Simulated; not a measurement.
# Ge4Sc2, PBE: a self-consistent calculation at fixed positions

Program: an electronic-structure code (development build), plane waves with its own PAW datasets. The cell is a known structure type with other elements put in, at an estimated volume. It was generated, and needn't be a real material.

## Input

Lengths are in Å, energies in eV and positions fractional. Keys for the starting density, mixing and convergence are left out.

```yaml
crystal:
  lattice:
    - [-2.082988, 3.32775, 3.981829]
    - [4.165977, 0.0, 0.0]
    - [2.082988, 3.32775, -3.981829]
  atoms:
    - { symbol: Ge, position: [0.202, 0.159, 0.884] }
    - { symbol: Ge, position: [0.616, 0.159, 0.298] }
    - { symbol: Ge, position: [0.798, 0.841, 0.116] }
    - { symbol: Ge, position: [0.384, 0.841, 0.702] }
    - { symbol: Sc, position: [0.807, 0.557, 0.693] }
    - { symbol: Sc, position: [0.193, 0.443, 0.307] }
kpoints:
  mp_grid: { grid: [4, 5, 4], shift: [0.0, 0.5, 0.0] }
magnetization:
  spin_polarized: false
scf:
  occupations: { method: fermi_dirac }
  lower_state_search: "off"
hamiltonian:
  pseudopotentials: { kind: paw }
  xc: pbe
basis:
  ecutwfc: 420
```

## Result

- Free energy: -21453.6106 eV per cell, -3575.6018 eV per atom (its zero depends on the PAW datasets)
- Energy extrapolated to zero smearing: -21453.5590 eV per cell
- Valence electrons: 78
- k-points at the start of the run: 27
- Spin: not polarised

Electrons near each atom are the smooth valence density's integral over a sphere (radii in Å: Ge 1.40, Sc 1.40). The spheres may overlap, only waves up to 11 Å⁻¹ are summed, and the values aren't ionic charges.

| Atom | Electrons |
|---|---|
| Ge 1 | 13.13 |
| Ge 2 | 13.13 |
| Ge 3 | 13.13 |
| Ge 4 | 13.13 |
| Sc 5 | 9.52 |
| Sc 6 | 9.52 |

Long-wave Fourier components of the smooth valence density, as its integral over the cell times exp(-iG·r), in electrons:

| h k l | d, Å | Re | Im |
|---|---|---|---|
| 1 0 0 | 5.107 | -4.64 | 0.00 |
| 0 0 1 | 5.107 | 4.64 | 0.00 |
| 1 0 -1 | 3.982 | -6.70 | 0.00 |
| 0 1 0 | 3.691 | 9.46 | 0.00 |
| 1 -1 -1 | 3.691 | 9.45 | 0.00 |
| 1 0 1 | 3.328 | 21.4 | 0.00 |
| 0 1 -1 | 2.642 | 16.0 | 0.00 |
| 1 1 0 | 2.642 | -16.0 | 0.00 |
| 1 -1 -2 | 2.642 | 16.1 | 0.00 |
| 2 -1 -1 | 2.642 | -16.1 | 0.00 |
| 2 0 0 | 2.553 | -20.5 | 0.00 |
| 0 0 2 | 2.553 | -20.5 | 0.00 |
| 0 1 2 | 2.472 | 25.6 | 0.00 |
| 1 1 1 | 2.472 | 25.6 | 0.00 |

This state isn't known to be the ground state.
